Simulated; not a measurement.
# TiNaS2, LDA: a self-consistent calculation at fixed positions

Program: an electronic-structure code (development build), plane waves with its own PAW datasets. The cell matches entry 1538532 of the Crystallography Open Database, at 1.013 times its volume per atom.

## Input

Lengths are in Å, energies in eV and positions fractional. Keys for the starting density, mixing and convergence are left out.

```yaml
crystal:
  lattice:
    - [1.74189187, 1.00567768, 6.88923507]
    - [-1.74189187, 1.00567768, 6.88923507]
    - [0.0, -2.0113654, 6.88923507]
  atoms:
    - { symbol: Ti, position: [0.0, 0.0, 0.0] }
    - { symbol: Na, position: [0.5, 0.5, 0.5] }
    - { symbol: S, position: [0.274, 0.274, 0.274] }
    - { symbol: S, position: [0.726, 0.726, 0.726] }
kpoints:
  mp_grid: { grid: [6, 6, 6], shift: [0.0, 0.0, 0.0] }
magnetization:
  spin_polarized: false
scf:
  occupations: { method: fermi_dirac, width: 0.1437 }
  lower_state_search: "off"
hamiltonian:
  pseudopotentials: { kind: paw }
  xc: lda
basis:
  ecutwfc: 420
```

## Result

- Free energy: -5661.3133 eV per cell, -1415.3283 eV per atom (its zero depends on the PAW datasets)
- Energy extrapolated to zero smearing: -5661.2292 eV per cell
- Valence electrons: 33
- k-points at the start of the run: 32
- Spin: not polarised

Electrons near each atom are the smooth valence density's integral over a sphere (radii in Å: Ti 1.40, Na 1.40, S 1.32). The spheres may overlap, only waves up to 11 Å⁻¹ are summed, and the values aren't ionic charges.

| Atom | Electrons |
|---|---|
| Ti 1 | 11.44 |
| Na 2 | 8.25 |
| S 3 | 5.54 |
| S 4 | 5.54 |

Long-wave Fourier components of the smooth valence density, as its integral over the cell times exp(-iG·r), in electrons:

| h k l | d, Å | Re | Im |
|---|---|---|---|
| 1 1 1 | 6.889 | 6.98 | 0.00 |
| 2 2 2 | 3.445 | 10.9 | 0.00 |
| 1 0 0 | 2.985 | -0.14 | 0.00 |
| 0 1 0 | 2.985 | -0.14 | 0.00 |
| 0 0 1 | 2.985 | -0.14 | 0.00 |
| 1 0 1 | 2.896 | 8.86 | 0.00 |
| 0 1 1 | 2.896 | 8.86 | 0.00 |
| 1 1 0 | 2.896 | 8.86 | 0.00 |
| 2 1 1 | 2.605 | 16.0 | 0.00 |
| 1 1 2 | 2.605 | 16.0 | 0.00 |
| 1 2 1 | 2.605 | 16.0 | 0.00 |
| 2 1 2 | 2.437 | -2.30 | 0.00 |
| 1 2 2 | 2.437 | -2.30 | 0.00 |
| 2 2 1 | 2.437 | -2.30 | 0.00 |

This state isn't known to be the ground state.
